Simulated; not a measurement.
# Cs3F6Tb, PBE: a self-consistent calculation at fixed positions

Program: an electronic-structure code (development build), plane waves with its own PAW datasets. The cell is strained, with displaced atoms. It was generated, and needn't be a real material.

## Input

Lengths are in Å, energies in eV and positions fractional. Keys for the starting density, mixing and convergence are left out.

```yaml
crystal:
  lattice:
    - [-0.003624, 5.016041, 5.003618]
    - [5.00033, 0.002092, 4.997901]
    - [4.998138, 5.008132, 0.004284]
  atoms:
    - { symbol: Cs, position: [0.253938, 0.254248, 0.247267] }
    - { symbol: Cs, position: [0.747631, 0.732532, 0.751664] }
    - { symbol: Cs, position: [0.499622, 0.502306, 0.503665] }
    - { symbol: F, position: [0.807257, 0.203002, 0.197068] }
    - { symbol: F, position: [0.188756, 0.810828, 0.19893] }
    - { symbol: F, position: [0.210997, 0.798432, 0.785763] }
    - { symbol: F, position: [0.793174, 0.196809, 0.803524] }
    - { symbol: F, position: [0.199498, 0.211172, 0.787384] }
    - { symbol: F, position: [0.803156, 0.794348, 0.207357] }
    - { symbol: Tb, position: [0.013666, 0.011912, 0.999042] }
kpoints:
  mp_grid: { grid: [3, 3, 3], shift: [0.5, 0.5, 0.0] }
magnetization:
  spin_polarized: false
scf:
  occupations: { method: fermi_dirac }
  lower_state_search: "off"
hamiltonian:
  pseudopotentials: { kind: paw }
  xc: pbe
basis:
  ecutwfc: 420
```

## Result

- Free energy: -31813.4794 eV per cell, -3181.3479 eV per atom (its zero depends on the PAW datasets)
- Energy extrapolated to zero smearing: -31813.0805 eV per cell
- Valence electrons: 88
- k-points at the start of the run: 14
- Spin: not polarised

Electrons near each atom are the smooth valence density's integral over a sphere (radii in Å: Cs 1.40, F 0.96, Tb 1.40). The spheres may overlap, only waves up to 11 Å⁻¹ are summed, and the values aren't ionic charges.

| Atom | Electrons |
|---|---|
| Cs 1 | 6.67 |
| Cs 2 | 6.67 |
| Cs 3 | 6.71 |
| F 4 | 6.77 |
| F 5 | 6.80 |
| F 6 | 6.71 |
| F 7 | 6.72 |
| F 8 | 6.78 |
| F 9 | 6.71 |
| Tb 10 | 17.95 |

Long-wave Fourier components of the smooth valence density, as its integral over the cell times exp(-iG·r), in electrons:

| h k l | d, Å | Re | Im |
|---|---|---|---|
| 1 0 0 | 5.784 | 22.0 | -1.33 |
| 1 1 1 | 5.779 | 22.4 | -2.02 |
| 0 1 0 | 5.775 | 20.9 | -1.29 |
| 0 0 1 | 5.772 | 21.2 | 0.50 |
| 1 0 1 | 5.011 | 25.5 | -1.74 |
| 0 1 1 | 5.001 | 25.0 | -2.74 |
| 1 1 0 | 4.999 | 24.9 | -3.01 |
| 2 1 1 | 3.542 | 17.4 | -4.34 |
| 1 -1 0 | 3.542 | 17.8 | -0.56 |
| 1 1 2 | 3.538 | 16.8 | -2.32 |
| 1 0 -1 | 3.536 | 16.8 | 0.99 |
| 0 1 -1 | 3.535 | 17.1 | -0.93 |
| 1 2 1 | 3.535 | 16.5 | -2.07 |
| 2 0 1 | 3.023 | 7.32 | -3.11 |

This state isn't known to be the ground state.
